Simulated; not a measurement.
# Cu2O4H4, r2SCAN: a self-consistent calculation at fixed positions

Program: an electronic-structure code (development build), plane waves with its own PAW datasets. The cell is a slab in vacuum. It was generated, and needn't be a real material.

## Input

Lengths are in Å, energies in eV and positions fractional. Keys for the starting density, mixing and convergence are left out.

```yaml
crystal:
  lattice:
    - [5.536498, 0.0, 0.0]
    - [0.780925, -2.843802, 0.0]
    - [0.0, 0.0, 20.82185534]
  atoms:
    - { symbol: Cu, position: [0.634018, 0.16936, 0.57837123], spin: 1.0 }
    - { symbol: Cu, position: [0.364016, 0.812476, 0.44837062], spin: 1.0 }
    - { symbol: O, position: [0.882268, 0.531057, 0.57696601], spin: 0.0 }
    - { symbol: O, position: [0.119078, 0.445108, 0.45026301], spin: 0.0 }
    - { symbol: O, position: [0.398288, 0.779455, 0.58920342], spin: 0.0 }
    - { symbol: O, position: [0.592729, 0.192566, 0.4619961], spin: 0.0 }
    - { symbol: H, position: [0.985936, 0.483911, 0.53250513], spin: 0.0 }
    - { symbol: H, position: [0.014943, 0.489173, 0.40822491], spin: 0.0 }
    - { symbol: H, position: [0.187, 0.877411, 0.59177509], spin: 0.0 }
    - { symbol: H, position: [0.793536, 0.09069, 0.4640367], spin: 0.0 }
kpoints:
  mp_grid: { grid: [4, 6, 1], shift: [0.0, 0.5, 0.0] }
magnetization:
  spin_polarized: true
scf:
  occupations: { method: fermi_dirac, width: 0.0374 }
hamiltonian:
  pseudopotentials: { kind: paw }
  xc: r2scan
efield:
  axis: 3
  dipole_correction: true
basis:
  ecutwfc: 500
```

## Result

- Free energy: -15597.1074 eV per cell, -1559.7107 eV per atom (its zero depends on the PAW datasets)
- Energy extrapolated to zero smearing: -15597.1001 eV per cell
- Valence electrons: 66
- k-points at the start of the run: 12
- Spin: collinear
- Total spin moment of the cell: about 1.8 μB

Electrons near each atom are the smooth valence density's integral over a sphere (radii in Å: Cu 1.40, O 0.95, H 0.66). The spheres may overlap, only waves up to 11 Å⁻¹ are summed, and the values aren't ionic charges. The spin moments are the program's own, from other spheres that don't overlap.

| Atom | Electrons | Spin moment, μB |
|---|---|---|
| Cu 1 | 18.84 | 0.64 |
| Cu 2 | 18.92 | 0.62 |
| O 3 | 5.75 | 0.07 |
| O 4 | 5.80 | 0.06 |
| O 5 | 5.72 | 0.07 |
| O 6 | 5.78 | 0.08 |
| H 7 | 0.82 | 0.00 |
| H 8 | 0.89 | 0.00 |
| H 9 | 0.70 | 0.01 |
| H 10 | 0.81 | 0.00 |

Long-wave Fourier components of the smooth valence density, as its integral over the cell times exp(-iG·r), in electrons:

| h k l | d, Å | Re | Im |
|---|---|---|---|
| 0 0 1 | 20.822 | -59.9 | 5.66 |
| 0 0 2 | 10.411 | 43.3 | -8.25 |
| 0 0 3 | 6.941 | -20.6 | 5.97 |
| 1 0 0 | 5.339 | -21.7 | -0.44 |
| 0 0 4 | 5.205 | -2.52 | 1.08 |
| 1 0 1 | 5.172 | 9.68 | -1.52 |
| 1 0 -1 | 5.172 | 29.6 | 3.48 |
| 1 0 2 | 4.751 | 3.88 | 1.23 |
| 1 0 -2 | 4.751 | -32.1 | -6.03 |
| 1 0 3 | 4.232 | -16.1 | 1.60 |
| 1 0 -3 | 4.232 | 29.2 | 6.78 |
| 0 0 5 | 4.164 | 21.0 | -11.0 |
| 1 0 4 | 3.727 | 24.3 | -6.21 |
| 1 0 -4 | 3.727 | -22.0 | -5.06 |

This state isn't known to be the ground state.
